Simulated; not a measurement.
# RbScS2Se4Cr2Cu2, PBE: a self-consistent calculation at fixed positions

Program: an electronic-structure code (development build), plane waves with its own PAW datasets. The cell is a stack of two films. It was generated, and needn't be a real material.

## Input

Lengths are in Å, energies in eV and positions fractional. Keys for the starting density, mixing and convergence are left out.

```yaml
crystal:
  lattice:
    - [3.726956, -0.026931, -0.012331]
    - [-1.002612, 7.187929, 0.007993]
    - [-0.032408, 0.006627, 9.974874]
  atoms:
    - { symbol: Rb, position: [0.909602, 0.003051, 0.132725] }
    - { symbol: Sc, position: [0.587012, 0.443922, 0.306844] }
    - { symbol: S, position: [0.14523, 0.647659, 0.21548] }
    - { symbol: S, position: [0.516118, 0.328355, 0.058597] }
    - { symbol: Se, position: [0.978237, 0.397792, 0.471206] }
    - { symbol: Se, position: [0.463874, 0.54024, 0.762251] }
    - { symbol: Cr, position: [0.015114, 0.707242, 0.596311] }
    - { symbol: Cr, position: [0.515392, 0.860315, 0.91253] }
    - { symbol: Cu, position: [0.004469, 0.098054, 0.533297] }
    - { symbol: Cu, position: [0.52674, 0.243581, 0.837683] }
    - { symbol: Se, position: [0.544491, 0.849431, 0.493659] }
    - { symbol: Se, position: [0.012632, 0.014703, 0.759547] }
kpoints:
  mp_grid: { grid: [5, 3, 2], shift: [0.0, 0.5, 0.5] }
magnetization:
  spin_polarized: false
scf:
  occupations: { method: fermi_dirac }
  lower_state_search: "off"
hamiltonian:
  pseudopotentials: { kind: paw }
  xc: pbe
basis:
  ecutwfc: 420
```

## Result

- Free energy: -49089.1419 eV per cell, -4090.7618 eV per atom (its zero depends on the PAW datasets)
- Energy extrapolated to zero smearing: -49088.8715 eV per cell
- Valence electrons: 162
- k-points at the start of the run: 15
- Spin: not polarised

Electrons near each atom are the smooth valence density's integral over a sphere (radii in Å: Rb 1.40, Sc 1.40, S 1.32, Se 1.40, Cr 1.40, Cu 1.40). The spheres may overlap, only waves up to 11 Å⁻¹ are summed, and the values aren't ionic charges.

| Atom | Electrons |
|---|---|
| Rb 1 | 7.55 |
| Sc 2 | 9.81 |
| S 3 | 5.28 |
| S 4 | 5.24 |
| Se 5 | 15.37 |
| Se 6 | 14.94 |
| Cr 7 | 13.29 |
| Cr 8 | 12.88 |
| Cu 9 | 18.67 |
| Cu 10 | 18.56 |
| Se 11 | 15.18 |
| Se 12 | 15.10 |

Long-wave Fourier components of the smooth valence density, as its integral over the cell times exp(-iG·r), in electrons:

| h k l | d, Å | Re | Im |
|---|---|---|---|
| 0 0 1 | 9.975 | -27.9 | 38.2 |
| 0 1 0 | 7.181 | 10.1 | -4.50 |
| 0 1 1 | 5.831 | 4.64 | 8.34 |
| 0 1 -1 | 5.824 | 2.13 | -20.7 |
| 0 0 2 | 4.987 | 8.89 | 11.5 |
| 0 1 2 | 4.099 | 32.3 | -3.56 |
| 0 1 -2 | 4.094 | 2.06 | 11.3 |
| 1 0 0 | 3.687 | -2.21 | 7.73 |
| 0 2 0 | 3.590 | 8.53 | 7.98 |
| 1 -1 0 | 3.493 | 14.6 | 9.05 |
| 1 0 -1 | 3.466 | -42.9 | 7.45 |
| 1 0 1 | 3.452 | -33.1 | -10.5 |
| 0 2 1 | 3.380 | 8.21 | -0.22 |
| 0 2 -1 | 3.377 | -20.0 | 6.92 |

This state isn't known to be the ground state.
